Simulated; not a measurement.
# YTaBa2O6, r2SCAN with spin-orbit coupling: a self-consistent calculation at fixed positions

Program: an electronic-structure code (development build), plane waves with its own PAW datasets. The cell is strained, with displaced atoms. It was generated, and needn't be a real material.

## Input

Lengths are in Å, energies in eV and positions fractional. Keys for the starting density, mixing and convergence are left out.

```yaml
crystal:
  lattice:
    - [0.022731, 4.402616, 4.245318]
    - [4.132345, 0.123376, 4.144673]
    - [4.201344, 4.370971, 0.054377]
  atoms:
    - { symbol: "Y", position: [0.030894, 0.00516, 0.004022] }
    - { symbol: Ta, position: [0.479617, 0.499468, 0.505485] }
    - { symbol: Ba, position: [0.244606, 0.218334, 0.277914] }
    - { symbol: Ba, position: [0.77332, 0.749064, 0.742574] }
    - { symbol: O, position: [0.742248, 0.256197, 0.265118] }
    - { symbol: O, position: [0.254673, 0.745721, 0.249732] }
    - { symbol: O, position: [0.296516, 0.739177, 0.718047] }
    - { symbol: O, position: [0.77568, 0.212058, 0.747906] }
    - { symbol: O, position: [0.290801, 0.234268, 0.742442] }
    - { symbol: O, position: [0.758834, 0.701699, 0.237266] }
kpoints:
  mp_grid: { grid: [4, 4, 4], shift: [0.5, 0.0, 0.0] }
magnetization:
  noncollinear: true
  spin_orbit: true
scf:
  occupations: { method: fermi_dirac }
hamiltonian:
  pseudopotentials: { kind: paw_fr }
  xc: r2scan
basis:
  ecutwfc: 500
```

## Result

- Free energy: -29106.2715 eV per cell, -2910.6272 eV per atom (its zero depends on the PAW datasets)
- Energy extrapolated to zero smearing: -29106.2715 eV per cell
- Valence electrons: 80
- k-points at the start of the run: 32
- Spin: spinor wavefunctions, with every site's spin moment under 0.01 μB

Electrons near each atom are the smooth valence density's integral over a sphere (radii in Å: Y 1.40, Ta 1.40, Ba 1.40, O 0.95). The spheres may overlap, only waves up to 11 Å⁻¹ are summed, and the values aren't ionic charges.

| Atom | Electrons |
|---|---|
| Y 1 | 9.41 |
| Ta 2 | 11.80 |
| Ba 3 | 7.37 |
| Ba 4 | 7.37 |
| O 5 | 5.78 |
| O 6 | 5.79 |
| O 7 | 5.80 |
| O 8 | 5.67 |
| O 9 | 5.87 |
| O 10 | 5.71 |

Long-wave Fourier components of the smooth valence density, as the integral over the cell of the density times exp(-iG·r), in electrons:

| h k l | d, Å | Re | Im |
|---|---|---|---|
| 1 1 1 | 4.940 | -6.02 | -2.99 |
| 1 0 0 | 4.907 | -2.73 | -2.23 |
| 0 0 1 | 4.860 | -4.46 | 0.09 |
| 0 1 0 | 4.754 | -0.88 | -0.28 |
| 1 0 1 | 4.322 | 15.3 | -0.16 |
| 1 1 0 | 4.165 | 15.5 | -2.19 |
| 0 1 1 | 4.154 | 15.1 | 2.47 |
| 2 1 1 | 3.056 | 9.17 | -2.12 |
| 1 1 2 | 3.029 | 9.10 | -0.56 |
| 1 -1 0 | 2.963 | 9.04 | -1.06 |
| 1 0 -1 | 2.959 | 9.60 | 2.73 |
| 0 1 -1 | 2.946 | 8.98 | -1.44 |
| 1 2 1 | 2.925 | 9.22 | -1.00 |
| 2 1 2 | 2.628 | -4.05 | -3.22 |

This state isn't known to be the ground state.
